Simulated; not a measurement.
# Fe2O4H2, a composed functional: a self-consistent calculation at fixed positions

Program: an electronic-structure code (development build), plane waves with its own PAW datasets. The cell is a slab in vacuum. It was generated, and needn't be a real material.

## Input

Lengths are in Å, energies in eV and positions fractional. Keys for the starting density, mixing and convergence are left out.

```yaml
crystal:
  lattice:
    - [5.000154, 0.0, 0.0]
    - [1.265948, -6.333312, 0.0]
    - [0.0, 0.0, 18.73592724]
  atoms:
    - { symbol: Fe, position: [0.828483, 0.629866, 0.45601457] }
    - { symbol: Fe, position: [0.35963, 0.398026, 0.47183033] }
    - { symbol: O, position: [0.985894, 0.488444, 0.53506435] }
    - { symbol: O, position: [0.454626, 0.621094, 0.51624248] }
    - { symbol: O, position: [0.92087, 0.886827, 0.50427213] }
    - { symbol: O, position: [0.544559, 0.229619, 0.54632616] }
    - { symbol: H, position: [0.799467, 0.030698, 0.50672559] }
    - { symbol: H, position: [0.122012, 0.993898, 0.45367384] }
kpoints:
  mp_grid: { grid: [4, 3, 1], shift: [0.0, 0.0, 0.0] }
magnetization:
  spin_polarized: false
scf:
  occupations: { method: fermi_dirac }
  lower_state_search: "off"
hamiltonian:
  pseudopotentials: { kind: paw }
  xc: { exchange: { pbe: 0.7, rpw86: 0.3 }, correlation: pbe }
efield:
  axis: 3
  dipole_correction: true
basis:
  ecutwfc: 420
```

## Result

- Free energy: -11270.4942 eV per cell, -1408.8118 eV per atom (its zero depends on the PAW datasets)
- Energy extrapolated to zero smearing: -11270.2775 eV per cell
- Valence electrons: 58
- k-points at the start of the run: 7
- Spin: not polarised

Electrons near each atom are the smooth valence density's integral over a sphere (radii in Å: Fe 1.40, O 0.95, H 0.66). The spheres may overlap, only waves up to 11 Å⁻¹ are summed, and the values aren't ionic charges.

| Atom | Electrons |
|---|---|
| Fe 1 | 15.56 |
| Fe 2 | 15.78 |
| O 3 | 5.35 |
| O 4 | 5.39 |
| O 5 | 5.60 |
| O 6 | 5.33 |
| H 7 | 0.95 |
| H 8 | 0.43 |

Long-wave Fourier components of the smooth valence density, as its integral over the cell times exp(-iG·r), in electrons:

| h k l | d, Å | Re | Im |
|---|---|---|---|
| 0 0 1 | 18.736 | -56.1 | -3.36 |
| 0 0 2 | 9.368 | 50.7 | 6.27 |
| 0 1 0 | 6.333 | -24.7 | 3.29 |
| 0 0 3 | 6.245 | -42.6 | -8.44 |
| 0 1 1 | 6.000 | 26.3 | -0.03 |
| 0 1 -1 | 6.000 | 21.3 | -6.47 |
| 0 1 2 | 5.247 | -25.9 | -2.94 |
| 0 1 -2 | 5.247 | -16.7 | 9.17 |
| 1 0 0 | 4.903 | -1.68 | 4.62 |
| 1 0 1 | 4.743 | 2.49 | -5.38 |
| 1 0 -1 | 4.743 | 0.89 | -3.15 |
| 0 0 4 | 4.684 | 33.0 | 9.77 |
| 0 1 3 | 4.447 | 23.6 | 5.35 |
| 0 1 -3 | 4.447 | 11.6 | -11.1 |

This state isn't known to be the ground state.
